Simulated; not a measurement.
# DyF4, a composed functional: a self-consistent calculation at fixed positions

Program: an electronic-structure code (development build), plane waves with its own PAW datasets. The system is an isolated atom, molecule or cluster in a periodic box.

## Input

Lengths are in Å, energies in eV and positions fractional. Keys for the starting density, mixing and convergence are left out.

```yaml
crystal:
  lattice:
    - [13.9205, 0.0, 0.0]
    - [0.0, 13.9205, 0.0]
    - [0.0, 0.0, 13.9205]
  atoms:
    - { symbol: Dy, position: [0.5, 0.5, 0.5] }
    - { symbol: F, position: [0.603069507, 0.603069507, 0.603069507] }
    - { symbol: F, position: [0.603069507, 0.396930493, 0.396930493] }
    - { symbol: F, position: [0.396930493, 0.603069507, 0.396930493] }
    - { symbol: F, position: [0.396930493, 0.396930493, 0.603069507] }
kpoints:
  mp_grid: { grid: [1, 1, 1], shift: [0.0, 0.0, 0.0] }
magnetization:
  spin_polarized: false
scf:
  occupations: { method: gaussian, width: 0.0248 }
hamiltonian:
  pseudopotentials: { kind: paw }
  xc: { exchange: r2scan, correlation: pbesol }
basis:
  ecutwfc: 500
```

## Result

- Free energy: -13867.7906 eV per cell, -2773.5581 eV per atom (its zero depends on the PAW datasets)
- Energy extrapolated to zero smearing: -13867.7906 eV per cell
- Valence electrons: 48
- k-points at the start of the run: 1 (the crystal's symmetry wasn't imposed)
- Spin: not polarised

Electrons near each atom are the smooth valence density's integral over a sphere (radii in Å: Dy 1.40, F 0.96). The spheres may overlap, only waves up to 11 Å⁻¹ are summed, and the values aren't ionic charges.

| Atom | Electrons |
|---|---|
| Dy 1 | 17.29 |
| F 2 | 6.56 |
| F 3 | 6.56 |
| F 4 | 6.56 |
| F 5 | 6.56 |

Long-wave Fourier components of the smooth valence density, as its integral over the cell times exp(-iG·r), in electrons:

| h k l | d, Å | Re | Im |
|---|---|---|---|
| 0 0 1 | 13.921 | -41.3 | 0.00 |
| 0 1 0 | 13.921 | -41.3 | 0.00 |
| 1 0 0 | 13.921 | -41.3 | 0.00 |
| 0 1 1 | 9.843 | 35.9 | 0.00 |
| 0 1 -1 | 9.843 | 35.9 | 0.00 |
| 1 0 1 | 9.843 | 35.9 | 0.00 |
| 1 0 -1 | 9.843 | 35.9 | 0.00 |
| 1 1 0 | 9.843 | 35.9 | 0.00 |
| 1 -1 0 | 9.843 | 35.9 | 0.00 |
| 1 1 1 | 8.037 | -31.7 | -6.21 |
| 1 1 -1 | 8.037 | -31.7 | 6.21 |
| 1 -1 1 | 8.037 | -31.7 | 6.21 |
| 1 -1 -1 | 8.037 | -31.7 | -6.21 |
| 0 0 2 | 6.960 | 24.6 | 0.00 |

This state isn't known to be the ground state.
